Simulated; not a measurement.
# Os8Hf8, PBE: a self-consistent calculation at fixed positions

Program: an electronic-structure code (development build), plane waves with its own PAW datasets. The cell is strained, with displaced atoms. It was generated, and needn't be a real material.

## Input

Lengths are in Å, energies in eV and positions fractional. Keys for the starting density, mixing and convergence are left out.

```yaml
crystal:
  lattice:
    - [6.533667, -0.071795, -0.101889]
    - [-0.071795, 6.41519, 0.052338]
    - [-0.101889, 0.052338, 6.305535]
  atoms:
    - { symbol: Os, position: [0.280681, 0.220509, 0.255666] }
    - { symbol: Os, position: [0.244189, 0.218389, 0.764695] }
    - { symbol: Os, position: [0.245354, 0.748059, 0.224411] }
    - { symbol: Os, position: [0.253017, 0.746862, 0.730563] }
    - { symbol: Os, position: [0.750784, 0.259056, 0.24563] }
    - { symbol: Os, position: [0.756569, 0.228475, 0.722151] }
    - { symbol: Os, position: [0.763285, 0.752522, 0.223914] }
    - { symbol: Os, position: [0.755693, 0.734667, 0.759184] }
    - { symbol: Hf, position: [0.981638, 0.993825, 0.009124] }
    - { symbol: Hf, position: [0.002316, 0.999265, 0.509673] }
    - { symbol: Hf, position: [0.006684, 0.475918, 0.987309] }
    - { symbol: Hf, position: [0.976098, 0.505657, 0.490854] }
    - { symbol: Hf, position: [0.498364, 0.988675, 0.002399] }
    - { symbol: Hf, position: [0.483181, 0.014876, 0.519301] }
    - { symbol: Hf, position: [0.485224, 0.503936, 0.988917] }
    - { symbol: Hf, position: [0.478004, 0.52219, 0.487436] }
kpoints:
  mp_grid: { grid: [3, 3, 3], shift: [0.5, 0.0, 0.5] }
magnetization:
  spin_polarized: false
scf:
  occupations: { method: fermi_dirac }
  lower_state_search: "off"
hamiltonian:
  pseudopotentials: { kind: paw }
  xc: pbe
basis:
  ecutwfc: 420
```

## Result

- Free energy: -216853.9704 eV per cell, -13553.3731 eV per atom (its zero depends on the PAW datasets)
- Energy extrapolated to zero smearing: -216853.9169 eV per cell
- Valence electrons: 336
- k-points at the start of the run: 14
- Spin: not polarised

Electrons near each atom are the smooth valence density's integral over a sphere (radii in Å: Os 1.40, Hf 1.40). The spheres may overlap, only waves up to 11 Å⁻¹ are summed, and the values aren't ionic charges.

| Atom | Electrons |
|---|---|
| Os 1 | 15.10 |
| Os 2 | 15.13 |
| Os 3 | 15.08 |
| Os 4 | 15.13 |
| Os 5 | 15.00 |
| Os 6 | 15.08 |
| Os 7 | 15.09 |
| Os 8 | 15.05 |
| Hf 9 | 24.51 |
| Hf 10 | 24.41 |
| Hf 11 | 24.32 |
| Hf 12 | 24.33 |
| Hf 13 | 24.45 |
| Hf 14 | 24.56 |
| Hf 15 | 24.33 |
| Hf 16 | 24.29 |

Long-wave Fourier components of the smooth valence density, as its integral over the cell times exp(-iG·r), in electrons:

| h k l | d, Å | Re | Im |
|---|---|---|---|
| 1 0 0 | 6.530 | 0.30 | -3.02 |
| 0 1 0 | 6.413 | 5.27 | 2.23 |
| 0 0 1 | 6.303 | 2.52 | 2.82 |
| 1 -1 0 | 4.626 | -0.79 | -0.47 |
| 1 0 -1 | 4.608 | -0.87 | 0.79 |
| 0 1 1 | 4.532 | 0.31 | 5.26 |
| 1 1 0 | 4.527 | 0.38 | -3.70 |
| 1 0 1 | 4.465 | 0.84 | 2.00 |
| 0 1 -1 | 4.460 | -0.27 | -0.94 |
| 1 -1 -1 | 3.791 | 8.84 | 12.4 |
| 1 1 -1 | 3.695 | -7.76 | 5.65 |
| 1 -1 1 | 3.671 | 0.08 | 8.97 |
| 1 1 1 | 3.658 | -1.22 | 0.54 |
| 2 0 0 | 3.265 | 66.0 | 26.5 |

This state isn't known to be the ground state.
